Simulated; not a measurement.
# Ge3O4F3PB, r2SCAN: a self-consistent calculation at fixed positions

Program: an electronic-structure code (development build), plane waves with its own PAW datasets. The cell is a crystal's, with a point defect. It was generated, and needn't be a real material.

## Input

Lengths are in Å, energies in eV and positions fractional. Keys for the starting density, mixing and convergence are left out.

```yaml
crystal:
  lattice:
    - [5.802448, 3.298523, 1.508984]
    - [-5.809152, 3.298871, 1.533673]
    - [-0.003051, -6.594255, 1.514428]
  atoms:
    - { symbol: Ge, position: [0.625152, 0.622003, 0.267026] }
    - { symbol: Ge, position: [0.268765, 0.632665, 0.622988] }
    - { symbol: Ge, position: [0.626259, 0.270292, 0.637096] }
    - { symbol: O, position: [0.185636, 0.197425, 0.004252] }
    - { symbol: O, position: [0.983181, 0.193476, 0.171637] }
    - { symbol: O, position: [0.166641, 0.967843, 0.176857] }
    - { symbol: F, position: [0.355699, 0.462035, 0.827082] }
    - { symbol: F, position: [0.823337, 0.35503, 0.486851] }
    - { symbol: F, position: [0.467345, 0.801837, 0.357268] }
    - { symbol: O, position: [0.657622, 0.657903, 0.649062] }
    - { symbol: P, position: [0.998736, 0.002785, 0.003719] }
    - { symbol: B, position: [0.251526, 0.068678, 0.724555] }
kpoints:
  mp_grid: { grid: [4, 4, 4], shift: [0.5, 0.5, 0.5] }
magnetization:
  spin_polarized: false
scf:
  occupations: { method: fermi_dirac }
  lower_state_search: "off"
hamiltonian:
  pseudopotentials: { kind: paw }
  xc: r2scan
basis:
  ecutwfc: 500
```

## Result

- Free energy: -18522.4672 eV per cell, -1543.5389 eV per atom (its zero depends on the PAW datasets)
- Energy extrapolated to zero smearing: -18522.4444 eV per cell
- Valence electrons: 95
- k-points at the start of the run: 32
- Spin: not polarised

Electrons near each atom are the smooth valence density's integral over a sphere (radii in Å: Ge 1.40, O 0.95, F 0.96, P 1.39, B 1.15). The spheres may overlap, only waves up to 11 Å⁻¹ are summed, and the values aren't ionic charges.

| Atom | Electrons |
|---|---|
| Ge 1 | 12.72 |
| Ge 2 | 12.37 |
| Ge 3 | 12.42 |
| O 4 | 6.13 |
| O 5 | 6.08 |
| O 6 | 6.02 |
| F 7 | 6.70 |
| F 8 | 6.71 |
| F 9 | 6.69 |
| O 10 | 5.84 |
| P 11 | 11.75 |
| B 12 | 2.12 |

Long-wave Fourier components of the smooth valence density, as its integral over the cell times exp(-iG·r), in electrons:

| h k l | d, Å | Re | Im |
|---|---|---|---|
| 1 -1 0 | 5.806 | 10.8 | 6.24 |
| 0 1 -1 | 5.735 | 7.15 | 3.35 |
| 1 0 -1 | 5.735 | 9.12 | -6.91 |
| 0 1 0 | 4.155 | -14.4 | -0.81 |
| 1 0 0 | 4.143 | -14.3 | -1.95 |
| 0 0 1 | 4.137 | -14.0 | 1.66 |
| 1 -1 -1 | 3.375 | 19.7 | 11.1 |
| 1 -1 1 | 3.363 | 24.5 | -10.7 |
| 1 1 -1 | 3.354 | 20.5 | -7.10 |
| 1 -2 1 | 3.338 | -13.2 | 25.4 |
| 2 -1 -1 | 3.338 | -9.60 | -21.8 |
| 1 1 -2 | 3.298 | -8.24 | 22.5 |
| 1 -2 0 | 2.924 | 11.0 | -14.9 |
| 2 -1 0 | 2.912 | 10.7 | -0.93 |

This state isn't known to be the ground state.
